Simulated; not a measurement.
# TeRb2Cl6, PBE: a self-consistent calculation at fixed positions

Program: an electronic-structure code (development build), plane waves with its own PAW datasets. The cell is strained, with displaced atoms. It was generated, and needn't be a real material.

## Input

Lengths are in Å, energies in eV and positions fractional. Keys for the starting density, mixing and convergence are left out.

```yaml
crystal:
  lattice:
    - [-0.00637, 4.945207, 5.034639]
    - [5.214637, -0.152536, 5.180805]
    - [5.07002, 4.946755, -0.007918]
  atoms:
    - { symbol: Te, position: [0.99863, 0.004754, 0.001143] }
    - { symbol: Rb, position: [0.241567, 0.263945, 0.254328] }
    - { symbol: Rb, position: [0.741702, 0.751203, 0.757315] }
    - { symbol: Cl, position: [0.759089, 0.245063, 0.254189] }
    - { symbol: Cl, position: [0.244287, 0.757319, 0.242272] }
    - { symbol: Cl, position: [0.247395, 0.754802, 0.761162] }
    - { symbol: Cl, position: [0.758753, 0.241181, 0.761513] }
    - { symbol: Cl, position: [0.246328, 0.257723, 0.740924] }
    - { symbol: Cl, position: [0.755711, 0.757028, 0.248634] }
kpoints:
  mp_grid: { grid: [3, 3, 3], shift: [0.0, 0.0, 0.5] }
magnetization:
  spin_polarized: false
scf:
  occupations: { method: fermi_dirac }
  lower_state_search: "off"
hamiltonian:
  pseudopotentials: { kind: paw }
  xc: pbe
basis:
  ecutwfc: 420
```

## Result

- Free energy: -20002.8731 eV per cell, -2222.5415 eV per atom (its zero depends on the PAW datasets)
- Energy extrapolated to zero smearing: -20002.8731 eV per cell
- Valence electrons: 76
- k-points at the start of the run: 14
- Spin: not polarised

Electrons near each atom are the smooth valence density's integral over a sphere (radii in Å: Te 1.40, Rb 1.40, Cl 1.28). The spheres may overlap, only waves up to 11 Å⁻¹ are summed, and the values aren't ionic charges.

| Atom | Electrons |
|---|---|
| Te 1 | 13.97 |
| Rb 2 | 7.44 |
| Rb 3 | 7.44 |
| Cl 4 | 6.20 |
| Cl 5 | 6.24 |
| Cl 6 | 6.21 |
| Cl 7 | 6.25 |
| Cl 8 | 6.20 |
| Cl 9 | 6.21 |

Long-wave Fourier components of the smooth valence density, as the integral over the cell of the density times exp(-iG·r), in electrons:

| h k l | d, Å | Re | Im |
|---|---|---|---|
| 0 1 0 | 6.051 | 13.8 | -0.37 |
| 0 0 1 | 5.828 | 14.1 | -0.13 |
| 1 0 0 | 5.825 | 14.6 | 0.06 |
| 1 1 1 | 5.812 | 15.1 | -0.46 |
| 0 1 1 | 5.143 | 10.8 | 0.94 |
| 1 1 0 | 5.109 | 10.7 | -0.02 |
| 1 0 1 | 5.019 | 10.7 | -0.42 |
| 1 2 1 | 3.673 | 12.0 | -0.35 |
| 1 -1 0 | 3.645 | 12.0 | 2.11 |
| 0 1 -1 | 3.635 | 12.0 | 0.63 |
| 1 0 -1 | 3.578 | 11.8 | 1.19 |
| 1 1 2 | 3.541 | 11.8 | 0.30 |
| 2 1 1 | 3.528 | 11.8 | -0.30 |
| 0 2 1 | 3.150 | 10.0 | -0.71 |

This state isn't known to be the ground state.
